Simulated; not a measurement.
# V2Ti4O8, PBE +U: a self-consistent calculation at fixed positions

Program: an electronic-structure code (development build), plane waves with its own PAW datasets. The cell is a known structure type with other elements put in, at an estimated volume. It was generated, and needn't be a real material.

## Input

Lengths are in Å, energies in eV and positions fractional. Keys for the starting density, mixing and convergence are left out.

```yaml
crystal:
  lattice:
    - [0.0, 4.27662273, 4.27662273]
    - [4.27662273, 0.0, 4.27662273]
    - [4.27662273, 4.27662273, 0.0]
  atoms:
    - { symbol: V, position: [0.125, 0.125, 0.125], spin: 2.0 }
    - { symbol: V, position: [0.875, 0.875, 0.875], spin: 2.0 }
    - { symbol: Ti, position: [0.5, 0.5, 0.5], spin: 1.0 }
    - { symbol: Ti, position: [0.0, 0.5, 0.5], spin: 1.0 }
    - { symbol: Ti, position: [0.5, 0.5, 0.0], spin: 1.0 }
    - { symbol: Ti, position: [0.5, 0.0, 0.5], spin: 1.0 }
    - { symbol: O, position: [0.261, 0.261, 0.261] }
    - { symbol: O, position: [0.283, 0.739, 0.739] }
    - { symbol: O, position: [0.261, 0.261, 0.717] }
    - { symbol: O, position: [0.739, 0.283, 0.739] }
    - { symbol: O, position: [0.717, 0.261, 0.261] }
    - { symbol: O, position: [0.739, 0.739, 0.739] }
    - { symbol: O, position: [0.261, 0.717, 0.261] }
    - { symbol: O, position: [0.739, 0.739, 0.283] }
kpoints:
  mp_grid: { grid: [4, 4, 4], shift: [0.0, 0.0, 0.0] }
magnetization:
  spin_polarized: true
scf:
  occupations: { method: fermi_dirac }
hamiltonian:
  pseudopotentials: { kind: paw }
  xc: pbe
  hubbard:
    projectors: all-electron-ortho-atomic
    sites:
      - { species: Ti, l: d, u_eff: 2.26 }
      - { species: O, l: p, u_eff: 3.16 }
basis:
  ecutwfc: 420
```

## Result

- Free energy: -20360.0451 eV per cell, -1454.2889 eV per atom (its zero depends on the PAW datasets)
- Energy extrapolated to zero smearing: -20359.9354 eV per cell
- Valence electrons: 122
- k-points at the start of the run: 36 (the crystal's symmetry wasn't imposed)
- Spin: collinear
- Total spin moment of the cell: about 10.0 μB

Electrons near each atom are the smooth valence density's integral over a sphere (radii in Å: V 1.40, Ti 1.40, O 0.95). The spheres may overlap, only waves up to 11 Å⁻¹ are summed, and the values aren't ionic charges. The spin moments are the program's own, from other spheres that don't overlap.

| Atom | Electrons | Spin moment, μB |
|---|---|---|
| V 1 | 12.34 | 1.94 |
| V 2 | 12.34 | 1.94 |
| Ti 3 | 11.51 | 0.83 |
| Ti 4 | 11.51 | 0.83 |
| Ti 5 | 11.51 | 0.83 |
| Ti 6 | 11.51 | 0.83 |
| O 7 | 5.83 | -0.01 |
| O 8 | 5.83 | -0.01 |
| O 9 | 5.83 | -0.01 |
| O 10 | 5.83 | -0.01 |
| O 11 | 5.83 | -0.01 |
| O 12 | 5.83 | -0.01 |
| O 13 | 5.83 | -0.01 |
| O 14 | 5.83 | -0.01 |

Long-wave Fourier components of the smooth valence density, as its integral over the cell times exp(-iG·r), in electrons:

| h k l | d, Å | Re | Im |
|---|---|---|---|
| 0 0 1 | 4.938 | -8.65 | 0.00 |
| 0 1 0 | 4.938 | -8.65 | 0.00 |
| 1 0 0 | 4.938 | -8.65 | 0.00 |
| 1 1 1 | 4.938 | 8.65 | 0.00 |
| 0 1 -1 | 3.024 | 17.5 | 0.00 |
| 1 0 -1 | 3.024 | 17.4 | 0.00 |
| 1 1 2 | 3.024 | -17.4 | 0.00 |
| 1 2 1 | 3.024 | -17.4 | 0.00 |
| 1 -1 0 | 3.024 | 17.4 | 0.00 |
| 2 1 1 | 3.024 | -17.5 | 0.00 |
| 0 1 2 | 2.579 | -22.2 | 0.00 |
| 0 2 1 | 2.579 | -22.2 | 0.00 |
| 1 0 2 | 2.579 | -22.1 | 0.00 |
| 1 1 -1 | 2.579 | 22.3 | 0.00 |

This state isn't known to be the ground state.
